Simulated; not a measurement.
# Pt2Br4, PBE0: a self-consistent calculation at fixed positions

Program: an electronic-structure code (development build), plane waves with its own PAW datasets. The cell is a known structure type with other elements put in, at an estimated volume. It was generated, and needn't be a real material.

## Input

Lengths are in Å, energies in eV and positions fractional. Keys for the starting density, mixing and convergence are left out.

```yaml
crystal:
  lattice:
    - [3.95486, 0.0, 0.0]
    - [0.0, 3.46699, 0.0]
    - [0.0, 0.0, 11.41823]
  atoms:
    - { symbol: Pt, position: [0.0, 0.5, 0.0] }
    - { symbol: Pt, position: [0.5, 0.0, 0.5] }
    - { symbol: Br, position: [0.173, 0.0, 0.132] }
    - { symbol: Br, position: [0.327, 0.5, 0.632] }
    - { symbol: Br, position: [0.673, 0.5, 0.368] }
    - { symbol: Br, position: [0.827, 0.0, 0.868] }
kpoints:
  mp_grid: { grid: [3, 4, 1], shift: [0, 0, 0] }
magnetization:
  spin_polarized: false
scf:
  occupations: { method: fermi_dirac }
hamiltonian:
  pseudopotentials: { kind: paw }
  xc: pbe0
basis:
  ecutwfc: 420
```

## Result

The hybrid ran on the mesh above. Its free energy and density were then corrected to a 5×5×2 mesh, by adding the change that a PBE run showed between the two meshes.

- Free energy: -36186.3366 eV per cell, -6031.0561 eV per atom (its zero depends on the PAW datasets)
- Valence electrons: 64
- k-points at the start of the run: 6
- Spin: not polarised

Electrons near each atom are the smooth valence density's integral over a sphere (radii in Å: Pt 1.40, Br 1.40). The spheres may overlap, only waves up to 11 Å⁻¹ are summed, and the values aren't ionic charges.

| Atom | Electrons |
|---|---|
| Pt 1 | 17.16 |
| Pt 2 | 17.16 |
| Br 3 | 6.26 |
| Br 4 | 6.26 |
| Br 5 | 6.26 |
| Br 6 | 6.26 |

Long-wave Fourier components of the smooth valence density, as the integral over the cell of the density times exp(-iG·r), in electrons:

| h k l | d, Å | Re | Im |
|---|---|---|---|
| 0 0 2 | 5.709 | 29.1 | 0.00 |
| 1 0 1 | 3.737 | 30.3 | 0.00 |
| 1 0 -1 | 3.737 | 30.3 | 0.00 |
| 0 1 1 | 3.317 | -14.6 | 0.00 |
| 0 1 -1 | 3.317 | -14.6 | 0.00 |
| 1 0 2 | 3.251 | -11.0 | 0.00 |
| 1 0 -2 | 3.251 | 11.0 | 0.00 |
| 0 0 4 | 2.855 | 10.7 | 0.00 |
| 1 0 3 | 2.742 | 16.3 | 0.00 |
| 1 0 -3 | 2.742 | 16.3 | 0.00 |
| 1 1 0 | 2.607 | -14.9 | 0.00 |
| 1 -1 0 | 2.607 | -14.9 | 0.00 |
| 0 1 3 | 2.563 | -25.0 | 0.00 |
| 0 1 -3 | 2.563 | -25.0 | 0.00 |

This state isn't known to be the ground state.
